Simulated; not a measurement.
# Pb2Se2O6, HSE06: a self-consistent calculation at fixed positions

Program: an electronic-structure code (development build), plane waves with its own PAW datasets. The cell matches entry 9009423 of the Crystallography Open Database, at 1.001 times its volume per atom.

## Input

Lengths are in Å, energies in eV and positions fractional. Keys for the starting density, mixing and convergence are left out.

```yaml
crystal:
  lattice:
    - [4.544911, 0.0, 0.0]
    - [0.0, 5.51517, 0.0]
    - [-1.889874, 0.0, 6.360955]
  atoms:
    - { symbol: Pb, position: [0.6386, 0.25, 0.3011] }
    - { symbol: Pb, position: [0.3614, 0.75, 0.6989] }
    - { symbol: Se, position: [0.0847, 0.75, 0.1634] }
    - { symbol: Se, position: [0.9153, 0.25, 0.8366] }
    - { symbol: O, position: [0.704, 0.75, 0.124] }
    - { symbol: O, position: [0.296, 0.25, 0.876] }
    - { symbol: O, position: [0.199, 0.512, 0.338] }
    - { symbol: O, position: [0.801, 0.012, 0.662] }
    - { symbol: O, position: [0.801, 0.488, 0.662] }
    - { symbol: O, position: [0.199, 0.988, 0.338] }
kpoints:
  mp_grid: { grid: [3, 2, 2], shift: [0, 0, 0] }
magnetization:
  spin_polarized: false
scf:
  occupations: { method: fermi_dirac }
hamiltonian:
  pseudopotentials: { kind: paw }
  xc: hse06
basis:
  ecutwfc: 420
```

## Result

The hybrid ran on the mesh above. Its free energy and density were then corrected to a 4×3×3 mesh, by adding the change that a PBE run showed between the two meshes.

- Free energy: -38158.9269 eV per cell, -3815.8927 eV per atom (its zero depends on the PAW datasets)
- Valence electrons: 96
- k-points at the start of the run: 8
- Spin: not polarised

Electrons near each atom are the smooth valence density's integral over a sphere (radii in Å: Pb 1.40, Se 1.40, O 0.95). The spheres may overlap, only waves up to 11 Å⁻¹ are summed, and the values aren't ionic charges.

| Atom | Electrons |
|---|---|
| Pb 1 | 11.71 |
| Pb 2 | 11.71 |
| Se 3 | 16.74 |
| Se 4 | 16.74 |
| O 5 | 5.77 |
| O 6 | 5.77 |
| O 7 | 5.75 |
| O 8 | 5.75 |
| O 9 | 5.75 |
| O 10 | 5.75 |

Long-wave Fourier components of the smooth valence density, as its integral over the cell times exp(-iG·r), in electrons:

| h k l | d, Å | Re | Im |
|---|---|---|---|
| 0 0 1 | 6.361 | 3.52 | 0.00 |
| 1 0 0 | 4.357 | 12.8 | 0.00 |
| 1 0 -1 | 4.194 | 16.1 | 0.00 |
| 0 1 1 | 4.167 | 11.7 | 0.00 |
| 0 1 -1 | 4.167 | -11.7 | 0.00 |
| 1 1 0 | 3.419 | 16.6 | 0.00 |
| 1 -1 0 | 3.419 | -16.6 | 0.00 |
| 1 1 -1 | 3.338 | -30.2 | 0.00 |
| 1 -1 -1 | 3.338 | 30.2 | 0.00 |
| 1 0 1 | 3.195 | 1.16 | 0.00 |
| 0 0 2 | 3.180 | -30.9 | 0.00 |
| 1 0 -2 | 3.009 | -10.7 | 0.00 |
| 1 1 1 | 2.765 | 17.4 | 0.00 |
| 1 -1 1 | 2.765 | -17.4 | 0.00 |

This state isn't known to be the ground state.
